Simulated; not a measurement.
# GeGa, HSE06: a self-consistent calculation at fixed positions

Program: an electronic-structure code (development build), plane waves with its own PAW datasets. The cell is a known structure type with other elements put in, at an estimated volume. It was generated, and needn't be a real material.

## Input

Lengths are in Å, energies in eV and positions fractional. Keys for the starting density, mixing and convergence are left out.

```yaml
crystal:
  lattice:
    - [0.0, 2.760477, 2.760477]
    - [2.760477, 0.0, 2.760477]
    - [2.760477, 2.760477, 0.0]
  atoms:
    - { symbol: Ge, position: [0.0, 0.0, 0.0] }
    - { symbol: Ga, position: [0.25, 0.25, 0.25] }
kpoints:
  mp_grid: { grid: [3, 3, 3], shift: [0, 0, 0] }
magnetization:
  spin_polarized: false
scf:
  occupations: { method: fermi_dirac }
hamiltonian:
  pseudopotentials: { kind: paw }
  xc: hse06
basis:
  ecutwfc: 420
```

## Result

The hybrid ran on the mesh above. Its free energy and density were then corrected to a 6×6×6 mesh, by adding the change that a PBE run showed between the two meshes.

- Free energy: -8078.7558 eV per cell, -4039.3779 eV per atom (its zero depends on the PAW datasets)
- Valence electrons: 27
- k-points at the start of the run: 4
- Spin: not polarised

Electrons near each atom are the smooth valence density's integral over a sphere (radii in Å: Ge 1.40, Ga 1.40). The spheres may overlap, only waves up to 11 Å⁻¹ are summed, and the values aren't ionic charges.

| Atom | Electrons |
|---|---|
| Ge 1 | 13.09 |
| Ga 2 | 12.27 |

Long-wave Fourier components of the smooth valence density, as its integral over the cell times exp(-iG·r), in electrons:

| h k l | d, Å | Re | Im |
|---|---|---|---|
| 0 0 1 | 3.188 | 9.99 | -9.37 |
| 0 1 0 | 3.188 | 9.99 | -9.37 |
| 1 0 0 | 3.188 | 9.99 | -9.37 |
| 1 1 1 | 3.188 | 9.99 | 9.37 |
| 0 1 1 | 2.760 | 0.54 | 0.00 |
| 1 0 1 | 2.760 | 0.54 | 0.00 |
| 1 1 0 | 2.760 | 0.54 | 0.00 |
| 0 1 -1 | 1.952 | 13.9 | 0.00 |
| 1 0 -1 | 1.952 | 13.9 | 0.00 |
| 1 1 2 | 1.952 | 13.9 | 0.00 |
| 1 -1 0 | 1.952 | 13.9 | 0.00 |
| 1 2 1 | 1.952 | 13.9 | 0.00 |
| 2 1 1 | 1.952 | 13.9 | 0.00 |
| 0 1 2 | 1.665 | 6.19 | 5.91 |

This state isn't known to be the ground state.
